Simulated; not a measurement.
# Zn2Cs3In3, PBEsol with spin-orbit coupling: a self-consistent calculation at fixed positions

Program: an electronic-structure code (development build), plane waves with its own PAW datasets. The cell is a crystal's, with a point defect. It was generated, and needn't be a real material.

## Input

Lengths are in Å, energies in eV and positions fractional. Keys for the starting density, mixing and convergence are left out.

```yaml
crystal:
  lattice:
    - [8.364035, 0.007052, 0.040372]
    - [-4.17591, 7.260966, -0.023721]
    - [0.020841, -0.002107, 4.282262]
  atoms:
    - { symbol: Zn, position: [0.338131, 0.672308, 0.979548] }
    - { symbol: Cs, position: [0.421383, 0.010417, 0.488547] }
    - { symbol: Cs, position: [0.59598, 0.593814, 0.508308] }
    - { symbol: Cs, position: [0.011211, 0.406146, 0.484599] }
    - { symbol: In, position: [0.734481, 0.992377, 0.998963] }
    - { symbol: In, position: [0.256657, 0.256639, 0.023581] }
    - { symbol: In, position: [0.001103, 0.74054, 0.992299] }
    - { symbol: Zn, position: [0.004184, 0.997677, 0.51573] }
kpoints:
  mp_grid: { grid: [3, 3, 4], shift: [0.5, 0.0, 0.0] }
magnetization:
  noncollinear: true
  spin_orbit: true
scf:
  occupations: { method: fermi_dirac }
hamiltonian:
  pseudopotentials: { kind: paw_fr }
  xc: pbesol
basis:
  ecutwfc: 420
```

## Result

- Free energy: -39912.1510 eV per cell, -4989.0189 eV per atom (its zero depends on the PAW datasets)
- Energy extrapolated to zero smearing: -39912.0705 eV per cell
- Valence electrons: 90
- k-points at the start of the run: 19
- Spin: spinor wavefunctions, with every site's spin moment under 0.01 μB

Electrons near each atom are the smooth valence density's integral over a sphere (radii in Å: Zn 1.40, Cs 1.40, In 1.40). The spheres may overlap, only waves up to 11 Å⁻¹ are summed, and the values aren't ionic charges.

| Atom | Electrons |
|---|---|
| Zn 1 | 11.08 |
| Cs 2 | 6.71 |
| Cs 3 | 6.71 |
| Cs 4 | 6.71 |
| In 5 | 11.42 |
| In 6 | 11.40 |
| In 7 | 11.40 |
| Zn 8 | 11.08 |

Long-wave Fourier components of the smooth valence density, as its integral over the cell times exp(-iG·r), in electrons:

| h k l | d, Å | Re | Im |
|---|---|---|---|
| 0 1 0 | 7.264 | 11.6 | 10.1 |
| 1 0 0 | 7.254 | 10.3 | -9.77 |
| 1 -1 0 | 7.243 | 11.3 | 9.71 |
| 0 0 1 | 4.282 | 14.0 | 0.77 |
| 1 1 0 | 4.194 | 1.18 | 10.1 |
| 1 -2 0 | 4.188 | 3.06 | 10.0 |
| 2 -1 0 | 4.182 | 3.71 | -11.1 |
| 1 -1 1 | 3.701 | -4.19 | 7.90 |
| 1 0 1 | 3.700 | -4.26 | -7.28 |
| 0 1 -1 | 3.691 | 0.18 | 8.52 |
| 0 1 1 | 3.687 | -6.17 | 9.12 |
| 1 0 -1 | 3.675 | -3.07 | -8.16 |
| 1 -1 -1 | 3.672 | -3.13 | 8.34 |
| 0 2 0 | 3.632 | 2.61 | -7.45 |

This state isn't known to be the ground state.
